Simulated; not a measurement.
# Cu2Ge2Yb2, PBE +U: a self-consistent calculation at fixed positions

Program: an electronic-structure code (development build), plane waves with its own PAW datasets. The cell is a known structure type with other elements put in, at an estimated volume. It was generated, and needn't be a real material.

## Input

Lengths are in Å, energies in eV and positions fractional. Keys for the starting density, mixing and convergence are left out.

```yaml
crystal:
  lattice:
    - [4.13298791, 0.0, 0.0]
    - [-2.06649395, 3.5792751, 0.0]
    - [0.0, 0.0, 7.34786609]
  atoms:
    - { symbol: Cu, position: [0.3333, 0.6667, 0.25] }
    - { symbol: Cu, position: [0.6666, 0.3333, 0.75] }
    - { symbol: Ge, position: [0.3333, 0.6667, 0.75] }
    - { symbol: Ge, position: [0.6666, 0.3333, 0.25] }
    - { symbol: Yb, position: [0.0, 0.0, 0.0] }
    - { symbol: Yb, position: [0.0, 0.0, 0.5] }
kpoints:
  mp_grid: { grid: [5, 5, 3], shift: [0.0, 0.0, 0.5] }
magnetization:
  spin_polarized: true
scf:
  occupations: { method: fermi_dirac }
hamiltonian:
  pseudopotentials: { kind: paw }
  xc: pbe
  hubbard:
    projectors: all-electron-ortho-atomic
    sites:
      - { species: Cu, l: d, u_eff: 3.52 }
      - { species: Yb, l: f, u_eff: 2.02 }
basis:
  ecutwfc: 420
```

## Result

- Free energy: -49431.8077 eV per cell, -8238.6346 eV per atom (its zero depends on the PAW datasets)
- Energy extrapolated to zero smearing: -49431.7048 eV per cell
- Valence electrons: 114
- k-points at the start of the run: 18
- Spin: collinear, with every site's spin moment under 0.01 μB

Electrons near each atom are the smooth valence density's integral over a sphere (radii in Å: Cu 1.40, Ge 1.40, Yb 1.40). The spheres may overlap, only waves up to 11 Å⁻¹ are summed, and the values aren't ionic charges.

| Atom | Electrons |
|---|---|
| Cu 1 | 18.81 |
| Cu 2 | 18.81 |
| Ge 3 | 13.20 |
| Ge 4 | 13.20 |
| Yb 5 | 22.14 |
| Yb 6 | 22.14 |

Long-wave Fourier components of the smooth valence density, as the integral over the cell of the density times exp(-iG·r), in electrons:

| h k l | d, Å | Re | Im |
|---|---|---|---|
| 0 0 2 | 3.674 | -16.6 | 0.00 |
| 0 1 0 | 3.579 | 9.80 | 0.00 |
| 1 0 0 | 3.579 | 9.78 | -0.01 |
| 1 -1 0 | 3.579 | 9.78 | -0.01 |
| 0 1 1 | 3.218 | 8.57 | 0.00 |
| 0 1 -1 | 3.218 | -8.57 | 0.00 |
| 1 0 1 | 3.218 | -8.57 | 0.00 |
| 1 0 -1 | 3.218 | 8.57 | 0.00 |
| 1 -1 1 | 3.218 | 8.57 | 0.00 |
| 1 -1 -1 | 3.218 | -8.57 | 0.00 |
| 0 1 2 | 2.564 | 51.9 | 0.00 |
| 0 1 -2 | 2.564 | 51.9 | 0.00 |
| 1 0 2 | 2.564 | 51.9 | 0.01 |
| 1 0 -2 | 2.564 | 51.9 | 0.01 |

This state isn't known to be the ground state.
